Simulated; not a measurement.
# P2Sr2Ag2, PBE: a self-consistent calculation at fixed positions

Program: an electronic-structure code (development build), plane waves with its own PAW datasets. The cell is strained, with displaced atoms. It was generated, and needn't be a real material.

## Input

Lengths are in Å, energies in eV and positions fractional. Keys for the starting density, mixing and convergence are left out.

```yaml
crystal:
  lattice:
    - [4.467214, 0.002854, -0.003611]
    - [-2.231136, 3.842262, 0.014239]
    - [-0.00674, 0.026799, 8.353486]
  atoms:
    - { symbol: P, position: [0.29206, 0.609713, 0.251014] }
    - { symbol: P, position: [0.697568, 0.354886, 0.744293] }
    - { symbol: Sr, position: [0.097087, 0.011973, 0.992612] }
    - { symbol: Sr, position: [0.928963, 0.923986, 0.466913] }
    - { symbol: Ag, position: [0.395655, 0.67548, 0.761014] }
    - { symbol: Ag, position: [0.682376, 0.32738, 0.265075] }
kpoints:
  mp_grid: { grid: [5, 5, 2], shift: [0.0, 0.0, 0.0] }
magnetization:
  spin_polarized: false
scf:
  occupations: { method: fermi_dirac, width: 0.0135 }
  lower_state_search: "off"
hamiltonian:
  pseudopotentials: { kind: paw }
  xc: pbe
basis:
  ecutwfc: 420
```

## Result

- Free energy: -23784.8140 eV per cell, -3964.1357 eV per atom (its zero depends on the PAW datasets)
- Energy extrapolated to zero smearing: -23784.8140 eV per cell
- Valence electrons: 68
- k-points at the start of the run: 26
- Spin: not polarised

Electrons near each atom are the smooth valence density's integral over a sphere (radii in Å: P 1.39, Sr 1.40, Ag 1.40). The spheres may overlap, only waves up to 11 Å⁻¹ are summed, and the values aren't ionic charges.

| Atom | Electrons |
|---|---|
| P 1 | 4.58 |
| P 2 | 4.48 |
| Sr 3 | 8.04 |
| Sr 4 | 8.08 |
| Ag 5 | 18.18 |
| Ag 6 | 18.24 |

Long-wave Fourier components of the smooth valence density, as the integral over the cell of the density times exp(-iG·r), in electrons:

| h k l | d, Å | Re | Im |
|---|---|---|---|
| 0 0 1 | 8.353 | -0.47 | -1.33 |
| 0 0 2 | 4.177 | -24.0 | 7.99 |
| 1 0 0 | 3.865 | -9.08 | 3.51 |
| 1 -1 0 | 3.860 | -3.38 | -0.18 |
| 0 1 0 | 3.844 | -6.20 | 1.99 |
| 1 -1 -1 | 3.510 | 20.3 | -5.24 |
| 1 0 1 | 3.510 | 16.5 | -13.6 |
| 1 0 -1 | 3.505 | -17.6 | -1.05 |
| 0 1 1 | 3.500 | -19.7 | -0.92 |
| 1 -1 1 | 3.498 | -20.2 | 4.12 |
| 0 1 -1 | 3.483 | 21.5 | -0.63 |
| 1 -1 -2 | 2.841 | 18.4 | -5.28 |
| 1 0 2 | 2.839 | 20.9 | -4.57 |
| 0 1 2 | 2.837 | 20.5 | 1.70 |

This state isn't known to be the ground state.
